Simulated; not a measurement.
# Mn2P4, a composed functional: a self-consistent calculation at fixed positions

Program: an electronic-structure code (development build), plane waves with its own PAW datasets. The cell is a known structure type with other elements put in, at an estimated volume. It was generated, and needn't be a real material.

## Input

Lengths are in Å, energies in eV and positions fractional. Keys for the starting density, mixing and convergence are left out.

```yaml
crystal:
  lattice:
    - [5.109765, 0.0, 0.0]
    - [0.0, 5.820984, 0.0]
    - [0.0, 0.0, 2.794513]
  atoms:
    - { symbol: Mn, position: [0.0, 0.0, 0.0], spin: 4.5 }
    - { symbol: Mn, position: [0.5, 0.5, 0.5], spin: -4.5 }
    - { symbol: P, position: [0.17, 0.3666, 0.0], spin: 0.0 }
    - { symbol: P, position: [0.83, 0.6334, 0.0], spin: 0.0 }
    - { symbol: P, position: [0.67, 0.1334, 0.5], spin: 0.0 }
    - { symbol: P, position: [0.33, 0.8666, 0.5], spin: 0.0 }
kpoints:
  mp_grid: { grid: [4, 3, 6], shift: [0, 0, 0] }
magnetization:
  spin_polarized: true
scf:
  occupations: { method: fermi_dirac, width: 0.1014 }
hamiltonian:
  pseudopotentials: { kind: paw }
  xc: { preset: r2scan0, exx: 0.182 }
basis:
  ecutwfc: 500
```

## Result

- Free energy: -10842.3813 eV per cell, -1807.0635 eV per atom (its zero depends on the PAW datasets)
- Energy extrapolated to zero smearing: -10842.3674 eV per cell
- Valence electrons: 50
- k-points at the start of the run: 28
- Spin: collinear
- Total spin moment of the cell: about 0.1 μB

Electrons near each atom are the smooth valence density's integral over a sphere (radii in Å: Mn 1.40, P 1.39). The spheres may overlap, only waves up to 11 Å⁻¹ are summed, and the values aren't ionic charges. The spin moments are the program's own, from other spheres that don't overlap.

| Atom | Electrons | Spin moment, μB |
|---|---|---|
| Mn 1 | 15.18 | 2.64 |
| Mn 2 | 15.19 | -2.53 |
| P 3 | 4.81 | 0.06 |
| P 4 | 4.81 | 0.06 |
| P 5 | 4.81 | -0.06 |
| P 6 | 4.81 | -0.06 |

Long-wave Fourier components of the smooth valence density, as its integral over the cell times exp(-iG·r), in electrons:

| h k l | d, Å | Re | Im |
|---|---|---|---|
| 1 1 0 | 3.840 | 20.3 | 0.00 |
| 1 -1 0 | 3.840 | 20.3 | 0.00 |
| 0 2 0 | 2.910 | 19.8 | 0.00 |
| 2 0 0 | 2.555 | 16.1 | 0.00 |
| 1 2 0 | 2.529 | 3.88 | 0.00 |
| 1 -2 0 | 2.529 | -3.87 | 0.00 |
| 0 1 1 | 2.519 | 15.5 | 0.00 |
| 0 1 -1 | 2.519 | 15.5 | 0.00 |
| 1 0 1 | 2.452 | 20.0 | 0.00 |
| 1 0 -1 | 2.452 | 20.0 | 0.00 |
| 2 1 0 | 2.340 | -2.06 | 0.00 |
| 2 -1 0 | 2.340 | 2.05 | 0.00 |
| 1 1 1 | 2.260 | -1.78 | 0.00 |
| 1 1 -1 | 2.260 | -1.78 | 0.00 |

This state isn't known to be the ground state.
